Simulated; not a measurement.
# Co3TbSi2, PBE: a self-consistent calculation at fixed positions

Program: an electronic-structure code (development build), plane waves with its own PAW datasets. The cell is a known structure type with other elements put in, then strained and with its atoms displaced. It was generated, and needn't be a real material.

## Input

Lengths are in Å, energies in eV and positions fractional. Keys for the starting density, mixing and convergence are left out.

```yaml
crystal:
  lattice:
    - [5.580823, -0.008809, 0.016253]
    - [-2.79804, 4.776979, -0.010687]
    - [0.009846, -0.001791, 3.348411]
  atoms:
    - { symbol: Co, position: [0.504615, 0.031059, 0.506012] }
    - { symbol: Co, position: [0.457066, 0.47527, 0.498485] }
    - { symbol: Co, position: [0.007903, 0.521936, 0.508356] }
    - { symbol: Tb, position: [0.008369, 0.028334, 0.983145] }
    - { symbol: Si, position: [0.325015, 0.658896, 0.047585] }
    - { symbol: Si, position: [0.669876, 0.31942, 0.961306] }
kpoints:
  mp_grid: { grid: [4, 4, 5], shift: [0.0, 0.5, 0.0] }
magnetization:
  spin_polarized: false
scf:
  occupations: { method: fermi_dirac }
  lower_state_search: "off"
hamiltonian:
  pseudopotentials: { kind: paw }
  xc: pbe
basis:
  ecutwfc: 420
```

## Result

- Free energy: -26591.3441 eV per cell, -4431.8907 eV per atom (its zero depends on the PAW datasets)
- Energy extrapolated to zero smearing: -26590.8759 eV per cell
- Valence electrons: 78
- k-points at the start of the run: 40
- Spin: not polarised

Electrons near each atom are the smooth valence density's integral over a sphere (radii in Å: Co 1.39, Tb 1.40, Si 1.40). The spheres may overlap, only waves up to 11 Å⁻¹ are summed, and the values aren't ionic charges.

| Atom | Electrons |
|---|---|
| Co 1 | 17.12 |
| Co 2 | 16.99 |
| Co 3 | 17.07 |
| Tb 4 | 16.84 |
| Si 5 | 3.93 |
| Si 6 | 4.03 |

Long-wave Fourier components of the smooth valence density, as its integral over the cell times exp(-iG·r), in electrons:

| h k l | d, Å | Re | Im |
|---|---|---|---|
| 1 -1 0 | 4.824 | -2.44 | -0.03 |
| 1 0 0 | 4.811 | -1.57 | -5.18 |
| 0 1 0 | 4.773 | -2.36 | -6.07 |
| 0 0 1 | 3.348 | -24.7 | 2.34 |
| 2 -1 0 | 2.790 | 1.17 | -2.66 |
| 1 -2 0 | 2.768 | 0.33 | 1.85 |
| 1 1 0 | 2.760 | -0.54 | 7.64 |
| 1 -1 1 | 2.758 | 22.2 | 2.98 |
| 1 0 1 | 2.754 | 21.3 | 4.35 |
| 1 -1 -1 | 2.744 | 21.3 | 3.12 |
| 1 0 -1 | 2.743 | 22.0 | 1.45 |
| 0 1 -1 | 2.742 | 21.2 | -0.54 |
| 0 1 1 | 2.740 | 22.4 | 1.72 |
| 2 -2 0 | 2.412 | 41.0 | 10.5 |

This state isn't known to be the ground state.
